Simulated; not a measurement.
# Ca2Tl2, r2SCAN: a self-consistent calculation at fixed positions

Program: an electronic-structure code (development build), plane waves with its own PAW datasets. The cell is a known structure type with other elements put in, at an estimated volume. It was generated, and needn't be a real material.

## Input

Lengths are in Å, energies in eV and positions fractional. Keys for the starting density, mixing and convergence are left out.

```yaml
crystal:
  lattice:
    - [0.0, 3.836745, 3.836745]
    - [3.836745, 0.0, 3.836745]
    - [3.836745, 3.836745, 0.0]
  atoms:
    - { symbol: Ca, position: [0.125, 0.125, 0.125] }
    - { symbol: Ca, position: [0.875, 0.875, 0.875] }
    - { symbol: Tl, position: [0.375, 0.375, 0.375] }
    - { symbol: Tl, position: [0.625, 0.625, 0.625] }
kpoints:
  mp_grid: { grid: [4, 4, 4], shift: [0.0, 0.0, 0.0] }
magnetization:
  spin_polarized: false
scf:
  occupations: { method: fermi_dirac }
  lower_state_search: "off"
hamiltonian:
  pseudopotentials: { kind: paw }
  xc: r2scan
basis:
  ecutwfc: 500
```

## Result

- Free energy: -26561.3553 eV per cell, -6640.3388 eV per atom (its zero depends on the PAW datasets)
- Energy extrapolated to zero smearing: -26561.3338 eV per cell
- Valence electrons: 46
- k-points at the start of the run: 8
- Spin: not polarised

Electrons near each atom are the smooth valence density's integral over a sphere (radii in Å: Ca 1.40, Tl 1.40). The spheres may overlap, only waves up to 11 Å⁻¹ are summed, and the values aren't ionic charges.

| Atom | Electrons |
|---|---|
| Ca 1 | 8.41 |
| Ca 2 | 8.41 |
| Tl 3 | 11.35 |
| Tl 4 | 11.35 |

Long-wave Fourier components of the smooth valence density, as the integral over the cell of the density times exp(-iG·r), in electrons:

| h k l | d, Å | Re | Im |
|---|---|---|---|
| 1 1 1 | 4.430 | 3.38 | 0.00 |
| 0 0 1 | 4.430 | -3.38 | 0.00 |
| 0 1 0 | 4.430 | -3.38 | 0.00 |
| 1 0 0 | 4.430 | -3.38 | 0.00 |
| 0 1 -1 | 2.713 | 22.4 | 0.00 |
| 1 0 -1 | 2.713 | 22.4 | 0.00 |
| 1 1 2 | 2.713 | -22.4 | 0.00 |
| 1 2 1 | 2.713 | -22.4 | 0.00 |
| 1 -1 0 | 2.713 | 22.4 | 0.00 |
| 2 1 1 | 2.713 | -22.4 | 0.00 |
| 0 1 2 | 2.314 | 0.69 | 0.00 |
| 0 2 1 | 2.314 | 0.69 | 0.00 |
| 1 0 2 | 2.314 | 0.69 | 0.00 |
| 1 2 2 | 2.314 | 0.69 | 0.00 |

This state isn't known to be the ground state.
